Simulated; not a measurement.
# Cu4C2O4, HSE06: a self-consistent calculation at fixed positions

Program: an electronic-structure code (development build), plane waves with its own PAW datasets. The cell is a known structure type with other elements put in, at an estimated volume. It was generated, and needn't be a real material.

## Input

Lengths are in Å, energies in eV and positions fractional. Keys for the starting density, mixing and convergence are left out.

```yaml
crystal:
  lattice:
    - [3.529613, 3.55833, 0.0]
    - [3.529613, -3.55833, 0.0]
    - [3.496688, 0.0, -3.799816]
  atoms:
    - { symbol: Cu, position: [0.0, 0.0, 0.0] }
    - { symbol: Cu, position: [0.0, 0.0, 0.5] }
    - { symbol: C, position: [0.3725, 0.6275, 0.75] }
    - { symbol: C, position: [0.6275, 0.3725, 0.25] }
    - { symbol: O, position: [0.3541, 0.9875, 0.7899] }
    - { symbol: O, position: [0.0125, 0.6459, 0.7101] }
    - { symbol: O, position: [0.6459, 0.0125, 0.2101] }
    - { symbol: O, position: [0.9875, 0.3541, 0.2899] }
    - { symbol: Cu, position: [0.5, 0.0, 0.0] }
    - { symbol: Cu, position: [0.0, 0.5, 0.5] }
kpoints:
  mp_grid: { grid: [3, 3, 3], shift: [0, 0, 0] }
magnetization:
  spin_polarized: false
scf:
  occupations: { method: cold, width: 0.0387 }
hamiltonian:
  pseudopotentials: { kind: paw }
  xc: hse06
basis:
  ecutwfc: 420
```

## Result

The hybrid ran on the mesh above. Its free energy and density were then corrected to a 4×4×5 mesh, by adding the change that a PBE run showed between the two meshes.

- Free energy: -29242.8910 eV per cell, -2924.2891 eV per atom (its zero depends on the PAW datasets)
- Valence electrons: 108
- k-points at the start of the run: 10
- Spin: not polarised

Electrons near each atom are the smooth valence density's integral over a sphere (radii in Å: Cu 1.40, C 1.06, O 0.95). The spheres may overlap, only waves up to 11 Å⁻¹ are summed, and the values aren't ionic charges.

| Atom | Electrons |
|---|---|
| Cu 1 | 20.93 |
| Cu 2 | 20.93 |
| C 3 | 2.97 |
| C 4 | 2.97 |
| O 5 | 6.03 |
| O 6 | 6.03 |
| O 7 | 6.03 |
| O 8 | 6.03 |
| Cu 9 | 20.98 |
| Cu 10 | 20.98 |

Long-wave Fourier components of the smooth valence density, as its integral over the cell times exp(-iG·r), in electrons:

| h k l | d, Å | Re | Im |
|---|---|---|---|
| 0 1 0 | 4.196 | 32.8 | 0.00 |
| 1 0 0 | 4.196 | 32.8 | 0.00 |
| 0 1 1 | 4.172 | 24.2 | 0.00 |
| 1 0 1 | 4.172 | -24.2 | 0.00 |
| 1 -1 0 | 3.558 | -12.9 | 0.00 |
| 1 -1 1 | 2.597 | 8.04 | 0.00 |
| 1 -1 -1 | 2.597 | -8.04 | 0.00 |
| 1 1 0 | 2.597 | -5.21 | 0.00 |
| 1 1 2 | 2.575 | 10.4 | 0.00 |
| 0 2 1 | 2.506 | 11.5 | 0.00 |
| 2 0 1 | 2.506 | -11.5 | 0.00 |
| 0 1 -1 | 2.266 | 35.3 | 0.00 |
| 1 0 -1 | 2.266 | -35.3 | 0.00 |
| 0 1 2 | 2.255 | 26.7 | 0.00 |

This state isn't known to be the ground state.
